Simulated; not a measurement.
# S4GaSiCd, a composed functional: a self-consistent calculation at fixed positions

Program: an electronic-structure code (development build), plane waves with its own PAW datasets. The cell is a known structure type with other elements put in, then strained and with its atoms displaced. It was generated, and needn't be a real material.

## Input

Lengths are in Å, energies in eV and positions fractional. Keys for the starting density, mixing and convergence are left out.

```yaml
crystal:
  lattice:
    - [3.784231, 0.130953, -0.029084]
    - [-1.778707, 3.296594, -0.10516]
    - [-0.094534, -0.44926, 11.669701]
  atoms:
    - { symbol: S, position: [0.998641, 0.992562, 0.341191] }
    - { symbol: S, position: [0.349667, 0.660223, 0.104723] }
    - { symbol: Ga, position: [0.337674, 0.662282, 0.282156] }
    - { symbol: Si, position: [0.324637, 0.668409, 0.800314] }
    - { symbol: Cd, position: [0.993639, 0.995589, 0.540807] }
    - { symbol: S, position: [0.659545, 0.318168, 0.92716] }
    - { symbol: S, position: [0.323333, 0.671639, 0.611031] }
kpoints:
  mp_grid: { grid: [4, 4, 1], shift: [0, 0, 0] }
magnetization:
  spin_polarized: false
scf:
  occupations: { method: fermi_dirac }
hamiltonian:
  pseudopotentials: { kind: paw }
  xc: { preset: r2scan0, exx: 0.25 }
basis:
  ecutwfc: 500
```

## Result

The hybrid ran on the mesh above. Its free energy and density were then corrected to a 5×5×2 mesh, by adding the change that an r2SCAN run showed between the two meshes.

- Free energy: -16316.7762 eV per cell, -2330.9680 eV per atom (its zero depends on the PAW datasets)
- Valence electrons: 61
- k-points at the start of the run: 10
- Spin: not polarised

Electrons near each atom are the smooth valence density's integral over a sphere (radii in Å: S 1.32, Ga 1.40, Si 1.40, Cd 1.40). The spheres may overlap, only waves up to 11 Å⁻¹ are summed, and the values aren't ionic charges.

| Atom | Electrons |
|---|---|
| S 1 | 5.58 |
| S 2 | 5.32 |
| Ga 3 | 12.49 |
| Si 4 | 2.98 |
| Cd 5 | 19.18 |
| S 6 | 4.97 |
| S 7 | 5.74 |

Long-wave Fourier components of the smooth valence density, as its integral over the cell times exp(-iG·r), in electrons:

| h k l | d, Å | Re | Im |
|---|---|---|---|
| 0 0 1 | 11.646 | -17.8 | -6.10 |
| 0 0 2 | 5.823 | 5.68 | -4.00 |
| 0 0 3 | 3.882 | -2.38 | 20.8 |
| 1 0 0 | 3.389 | 7.17 | -11.6 |
| 0 1 0 | 3.349 | 7.50 | 12.4 |
| 1 0 -1 | 3.297 | -8.53 | -1.76 |
| 0 1 -1 | 3.283 | -23.8 | -9.05 |
| 1 0 1 | 3.213 | -23.8 | 7.98 |
| 1 -1 0 | 3.199 | 7.81 | 12.1 |
| 0 1 1 | 3.158 | -7.47 | 0.75 |
| 1 -1 1 | 3.105 | -6.80 | 0.35 |
| 1 -1 -1 | 3.066 | -23.1 | -6.79 |
| 0 1 -2 | 3.000 | 11.4 | -3.33 |
| 1 0 -2 | 2.992 | 16.3 | 13.2 |

This state isn't known to be the ground state.
